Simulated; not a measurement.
# Sr4Bi2As4, PBE: a self-consistent calculation at fixed positions

Program: an electronic-structure code (development build), plane waves with its own PAW datasets. The cell is a known structure type with other elements put in, then strained and with its atoms displaced. It was generated, and needn't be a real material.

## Input

Lengths are in Å, energies in eV and positions fractional. Keys for the starting density, mixing and convergence are left out.

```yaml
crystal:
  lattice:
    - [4.509719, 0.024412, -0.018874]
    - [2.20845, -8.441265, -0.070402]
    - [0.032215, -0.054736, -7.748933]
  atoms:
    - { symbol: Sr, position: [0.312065, 0.399474, 0.401407] }
    - { symbol: Sr, position: [0.696517, 0.595443, 0.893979] }
    - { symbol: Sr, position: [0.443922, 0.068984, 0.73502] }
    - { symbol: Sr, position: [0.550757, 0.929119, 0.23458] }
    - { symbol: Bi, position: [0.103194, 0.803177, 0.584346] }
    - { symbol: Bi, position: [0.909675, 0.188003, 0.086654] }
    - { symbol: As, position: [0.073059, 0.881265, 0.936559] }
    - { symbol: As, position: [0.937782, 0.125955, 0.438749] }
    - { symbol: As, position: [0.296601, 0.352801, 0.988937] }
    - { symbol: As, position: [0.67276, 0.634031, 0.482009] }
kpoints:
  mp_grid: { grid: [4, 2, 3], shift: [0.5, 0.0, 0.5] }
magnetization:
  spin_polarized: false
scf:
  occupations: { method: fermi_dirac }
  lower_state_search: "off"
hamiltonian:
  pseudopotentials: { kind: paw }
  xc: pbe
basis:
  ecutwfc: 420
```

## Result

- Free energy: -58400.3612 eV per cell, -5840.0361 eV per atom (its zero depends on the PAW datasets)
- Energy extrapolated to zero smearing: -58400.2802 eV per cell
- Valence electrons: 130
- k-points at the start of the run: 12
- Spin: not polarised

Electrons near each atom are the smooth valence density's integral over a sphere (radii in Å: Sr 1.40, Bi 1.40, As 1.40). The spheres may overlap, only waves up to 11 Å⁻¹ are summed, and the values aren't ionic charges.

| Atom | Electrons |
|---|---|
| Sr 1 | 8.05 |
| Sr 2 | 8.03 |
| Sr 3 | 8.09 |
| Sr 4 | 8.08 |
| Bi 5 | 12.93 |
| Bi 6 | 12.97 |
| As 7 | 14.11 |
| As 8 | 14.11 |
| As 9 | 14.12 |
| As 10 | 14.10 |

Long-wave Fourier components of the smooth valence density, as its integral over the cell times exp(-iG·r), in electrons:

| h k l | d, Å | Re | Im |
|---|---|---|---|
| 0 1 0 | 8.452 | 13.6 | -1.07 |
| 0 0 1 | 7.748 | -0.35 | -0.27 |
| 0 1 1 | 5.753 | -14.0 | -15.3 |
| 0 1 -1 | 5.671 | 17.5 | -15.4 |
| 1 0 0 | 4.369 | 13.9 | -2.49 |
| 1 1 0 | 4.345 | 13.1 | -3.40 |
| 0 2 0 | 4.226 | -7.25 | -1.07 |
| 0 0 2 | 3.874 | 40.6 | 12.6 |
| 1 0 1 | 3.813 | 10.9 | -11.2 |
| 1 1 1 | 3.809 | -7.60 | 8.82 |
| 1 0 -1 | 3.798 | -6.27 | -11.7 |
| 1 1 -1 | 3.771 | 2.12 | 8.65 |
| 0 2 1 | 3.733 | -1.92 | 25.3 |
| 0 2 -1 | 3.688 | 1.94 | 24.3 |

This state isn't known to be the ground state.
